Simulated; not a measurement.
# AgLa, a composed functional: a self-consistent calculation at fixed positions

Program: an electronic-structure code (development build), plane waves with its own PAW datasets. The cell is a known structure type with other elements put in, then strained and with its atoms displaced. It was generated, and needn't be a real material.

## Input

Lengths are in Å, energies in eV and positions fractional. Keys for the starting density, mixing and convergence are left out.

```yaml
crystal:
  lattice:
    - [3.777837, -0.113654, -0.047857]
    - [-0.113654, 3.872895, -0.050802]
    - [-0.047857, -0.050802, 3.704049]
  atoms:
    - { symbol: Ag, position: [0.973484, 0.970503, 0.978035] }
    - { symbol: La, position: [0.51601, 0.48207, 0.478537] }
kpoints:
  mp_grid: { grid: [5, 5, 5], shift: [0.5, 0.0, 0.5] }
magnetization:
  spin_polarized: false
scf:
  occupations: { method: fermi_dirac }
  lower_state_search: "off"
hamiltonian:
  pseudopotentials: { kind: paw }
  xc:
    exchange: { pbe: { weight: 1.0, kappa: 1.003, mu: 0.2422 } }
    correlation: pbesol
basis:
  ecutwfc: 420
```

## Result

- Free energy: -13909.2436 eV per cell, -6954.6218 eV per atom (its zero depends on the PAW datasets)
- Energy extrapolated to zero smearing: -13909.2038 eV per cell
- Valence electrons: 30
- k-points at the start of the run: 63
- Spin: not polarised

Electrons near each atom are the smooth valence density's integral over a sphere (radii in Å: Ag 1.40, La 1.40). The spheres may overlap, only waves up to 11 Å⁻¹ are summed, and the values aren't ionic charges.

| Atom | Electrons |
|---|---|
| Ag 1 | 18.13 |
| La 2 | 8.23 |

Long-wave Fourier components of the smooth valence density, as its integral over the cell times exp(-iG·r), in electrons:

| h k l | d, Å | Re | Im |
|---|---|---|---|
| 0 1 0 | 3.867 | 8.83 | 2.08 |
| 1 0 0 | 3.772 | 8.86 | 2.99 |
| 0 0 1 | 3.702 | 8.96 | 1.26 |
| 1 -1 0 | 2.785 | 15.3 | -0.95 |
| 0 1 -1 | 2.712 | 14.9 | 0.48 |
| 1 0 -1 | 2.678 | 14.6 | -0.41 |
| 0 1 1 | 2.637 | 13.8 | 4.38 |
| 1 1 0 | 2.623 | 13.7 | 3.94 |
| 1 0 1 | 2.607 | 13.7 | 3.48 |
| 1 -1 1 | 2.226 | 7.29 | 1.30 |
| 1 -1 -1 | 2.225 | 7.35 | -0.75 |
| 1 1 -1 | 2.179 | 7.04 | 2.21 |
| 1 1 1 | 2.103 | 6.02 | 3.90 |
| 0 2 0 | 1.933 | 8.55 | 3.14 |

This state isn't known to be the ground state.
